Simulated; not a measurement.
# O4Na2Au2H, PBE: a self-consistent calculation at fixed positions

Program: an electronic-structure code (development build), plane waves with its own PAW datasets. The cell is a crystal's, with a point defect. It was generated, and needn't be a real material.

## Input

Lengths are in Å, energies in eV and positions fractional. Keys for the starting density, mixing and convergence are left out.

```yaml
crystal:
  lattice:
    - [1.464751, 0.029081, -3.450268]
    - [1.48218, 5.712963, 0.020741]
    - [4.511506, -0.041122, 3.503637]
  atoms:
    - { symbol: O, position: [0.228263, 0.229788, 0.190544] }
    - { symbol: O, position: [0.749331, 0.216885, 0.687476] }
    - { symbol: O, position: [0.24944, 0.755139, 0.346886] }
    - { symbol: O, position: [0.719263, 0.786725, 0.80722] }
    - { symbol: Na, position: [0.212624, 0.503415, 0.752679] }
    - { symbol: Na, position: [0.738596, 0.511767, 0.24927] }
    - { symbol: Au, position: [0.028306, 0.020773, 0.989443] }
    - { symbol: Au, position: [0.514228, 0.999784, 0.490222] }
    - { symbol: H, position: [0.989357, 0.183951, 0.531519] }
kpoints:
  mp_grid: { grid: [5, 3, 4], shift: [0.0, 0.5, 0.0] }
magnetization:
  spin_polarized: false
scf:
  occupations: { method: fermi_dirac }
  lower_state_search: "off"
hamiltonian:
  pseudopotentials: { kind: paw }
  xc: pbe
basis:
  ecutwfc: 420
```

## Result

- Free energy: -31549.8486 eV per cell, -3505.5387 eV per atom (its zero depends on the PAW datasets)
- Energy extrapolated to zero smearing: -31549.8059 eV per cell
- Valence electrons: 81
- k-points at the start of the run: 31
- Spin: not polarised

Electrons near each atom are the smooth valence density's integral over a sphere (radii in Å: O 0.95, Na 1.40, Au 1.40, H 0.66). The spheres may overlap, only waves up to 11 Å⁻¹ are summed, and the values aren't ionic charges.

| Atom | Electrons |
|---|---|
| O 1 | 5.71 |
| O 2 | 5.73 |
| O 3 | 5.57 |
| O 4 | 5.65 |
| Na 5 | 8.25 |
| Na 6 | 8.28 |
| Au 7 | 18.35 |
| Au 8 | 18.48 |
| H 9 | 0.54 |

Long-wave Fourier components of the smooth valence density, as the integral over the cell of the density times exp(-iG·r), in electrons:

| h k l | d, Å | Re | Im |
|---|---|---|---|
| 0 1 0 | 5.716 | 20.1 | -1.93 |
| 0 0 1 | 5.376 | -1.91 | 0.75 |
| 0 1 1 | 4.457 | -0.36 | -0.96 |
| 1 0 0 | 3.577 | 1.41 | -1.06 |
| 0 1 -1 | 3.534 | -0.21 | -3.59 |
| 1 0 -1 | 3.463 | 28.0 | -5.07 |
| 1 1 0 | 3.277 | -1.68 | -3.58 |
| 1 1 -1 | 2.972 | 29.4 | -4.80 |
| 1 -1 -1 | 2.952 | 44.9 | 0.28 |
| 0 2 0 | 2.858 | 18.1 | -5.13 |
| 1 -1 0 | 2.835 | -0.66 | 3.34 |
| 0 2 1 | 2.803 | -0.16 | -1.43 |
| 0 0 2 | 2.688 | -1.85 | 3.57 |
| 0 1 2 | 2.680 | 19.7 | 1.25 |

This state isn't known to be the ground state.
